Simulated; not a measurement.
# Cl6Cs2Ca2, PBE: a self-consistent calculation at fixed positions

Program: an electronic-structure code (development build), plane waves with its own PAW datasets. The cell is a known structure type with other elements put in, at an estimated volume. It was generated, and needn't be a real material.

## Input

Lengths are in Å, energies in eV and positions fractional. Keys for the starting density, mixing and convergence are left out.

```yaml
crystal:
  lattice:
    - [0.0, 7.349805, 0.0]
    - [7.349805, 0.0, 0.0]
    - [3.674903, 3.674903, -5.507546]
  atoms:
    - { symbol: Cl, position: [0.2164, 0.2164, 0.0] }
    - { symbol: Cl, position: [0.2164, 0.7836, 0.0] }
    - { symbol: Cl, position: [0.7836, 0.7836, 0.0] }
    - { symbol: Cl, position: [0.7836, 0.2164, 0.0] }
    - { symbol: Cs, position: [0.75, 0.25, 0.5] }
    - { symbol: Cs, position: [0.25, 0.75, 0.5] }
    - { symbol: Ca, position: [0.5, 0.5, 0.0] }
    - { symbol: Ca, position: [0.0, 0.0, 0.0] }
    - { symbol: Cl, position: [0.2904, 0.2904, 0.4192] }
    - { symbol: Cl, position: [0.7096, 0.7096, 0.5808] }
kpoints:
  mp_grid: { grid: [3, 3, 3], shift: [0.0, 0.0, 0.0] }
magnetization:
  spin_polarized: false
scf:
  occupations: { method: fermi_dirac }
  lower_state_search: "off"
hamiltonian:
  pseudopotentials: { kind: paw }
  xc: pbe
basis:
  ecutwfc: 420
```

## Result

- Free energy: -21470.8410 eV per cell, -2147.0841 eV per atom (its zero depends on the PAW datasets)
- Energy extrapolated to zero smearing: -21470.8410 eV per cell
- Valence electrons: 80
- k-points at the start of the run: 6
- Spin: not polarised

Electrons near each atom are the smooth valence density's integral over a sphere (radii in Å: Cl 1.28, Cs 1.40, Ca 1.40). The spheres may overlap, only waves up to 11 Å⁻¹ are summed, and the values aren't ionic charges.

| Atom | Electrons |
|---|---|
| Cl 1 | 6.34 |
| Cl 2 | 6.34 |
| Cl 3 | 6.34 |
| Cl 4 | 6.34 |
| Cs 5 | 6.68 |
| Cs 6 | 6.68 |
| Ca 7 | 8.71 |
| Ca 8 | 9.31 |
| Cl 9 | 6.31 |
| Cl 10 | 6.31 |

Long-wave Fourier components of the smooth valence density, as the integral over the cell of the density times exp(-iG·r), in electrons:

| h k l | d, Å | Re | Im |
|---|---|---|---|
| 0 1 0 | 6.114 | 2.10 | 0.00 |
| 0 1 1 | 6.114 | 2.10 | 0.00 |
| 1 0 0 | 6.114 | 2.10 | 0.00 |
| 1 0 1 | 6.114 | 2.10 | 0.00 |
| 0 0 1 | 5.508 | 16.8 | 0.00 |
| 1 1 1 | 5.197 | 16.1 | 0.00 |
| 1 -1 0 | 5.197 | 16.1 | 0.00 |
| 1 1 0 | 3.780 | 14.7 | 0.00 |
| 1 -1 1 | 3.780 | 14.7 | 0.00 |
| 1 -1 -1 | 3.780 | 14.7 | 0.00 |
| 1 1 2 | 3.780 | 14.7 | 0.00 |
| 0 2 1 | 3.675 | 14.0 | 0.00 |
| 2 0 1 | 3.675 | 14.0 | 0.00 |
| 0 1 2 | 3.285 | 9.19 | 0.00 |

This state isn't known to be the ground state.
